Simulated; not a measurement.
# Cu2CaS2, RPBE: a self-consistent calculation at fixed positions

Program: an electronic-structure code (development build), plane waves with its own PAW datasets. The cell is strained, with displaced atoms. It was generated, and needn't be a real material.

## Input

Lengths are in Å, energies in eV and positions fractional. Keys for the starting density, mixing and convergence are left out.

```yaml
crystal:
  lattice:
    - [1.9619, 3.443436, 0.004095]
    - [-2.025713, 3.480278, -0.011686]
    - [0.026127, -0.007255, 6.490216]
  atoms:
    - { symbol: Cu, position: [0.313834, 0.340998, 0.361655] }
    - { symbol: Cu, position: [0.650231, 0.657874, 0.651146] }
    - { symbol: Ca, position: [0.031072, 0.972841, 0.980524] }
    - { symbol: S, position: [0.319553, 0.324911, 0.76397] }
    - { symbol: S, position: [0.622121, 0.709657, 0.256842] }
kpoints:
  mp_grid: { grid: [5, 5, 3], shift: [0.0, 0.5, 0.5] }
magnetization:
  spin_polarized: false
scf:
  occupations: { method: gaussian, width: 0.1908 }
  lower_state_search: "off"
hamiltonian:
  pseudopotentials: { kind: paw }
  xc: rpbe
basis:
  ecutwfc: 420
```

## Result

- Free energy: -16897.2035 eV per cell, -3379.4407 eV per atom (its zero depends on the PAW datasets)
- Energy extrapolated to zero smearing: -16897.2035 eV per cell
- Valence electrons: 60
- k-points at the start of the run: 38
- Spin: not polarised

Electrons near each atom are the smooth valence density's integral over a sphere (radii in Å: Cu 1.40, Ca 1.40, S 1.32). The spheres may overlap, only waves up to 11 Å⁻¹ are summed, and the values aren't ionic charges.

| Atom | Electrons |
|---|---|
| Cu 1 | 18.46 |
| Cu 2 | 18.46 |
| Ca 3 | 8.58 |
| S 4 | 5.51 |
| S 5 | 5.45 |

Long-wave Fourier components of the smooth valence density, as its integral over the cell times exp(-iG·r), in electrons:

| h k l | d, Å | Re | Im |
|---|---|---|---|
| 0 0 1 | 6.490 | -13.2 | 1.86 |
| 0 1 0 | 3.483 | -12.9 | 1.27 |
| 1 1 0 | 3.461 | -11.6 | -2.09 |
| 1 0 0 | 3.428 | -12.6 | -3.64 |
| 0 0 2 | 3.245 | -7.53 | 2.88 |
| 0 1 -1 | 3.079 | 29.8 | 1.82 |
| 0 1 1 | 3.059 | 0.77 | 1.13 |
| 1 1 -1 | 3.057 | -2.04 | -2.12 |
| 1 1 1 | 3.051 | 29.8 | 2.71 |
| 1 0 1 | 3.038 | -1.37 | -0.74 |
| 1 0 -1 | 3.024 | 29.6 | 1.51 |
| 0 1 -2 | 2.384 | -12.1 | -1.80 |
| 1 1 -2 | 2.370 | 30.7 | 4.09 |
| 1 1 2 | 2.365 | -13.2 | 0.20 |

This state isn't known to be the ground state.
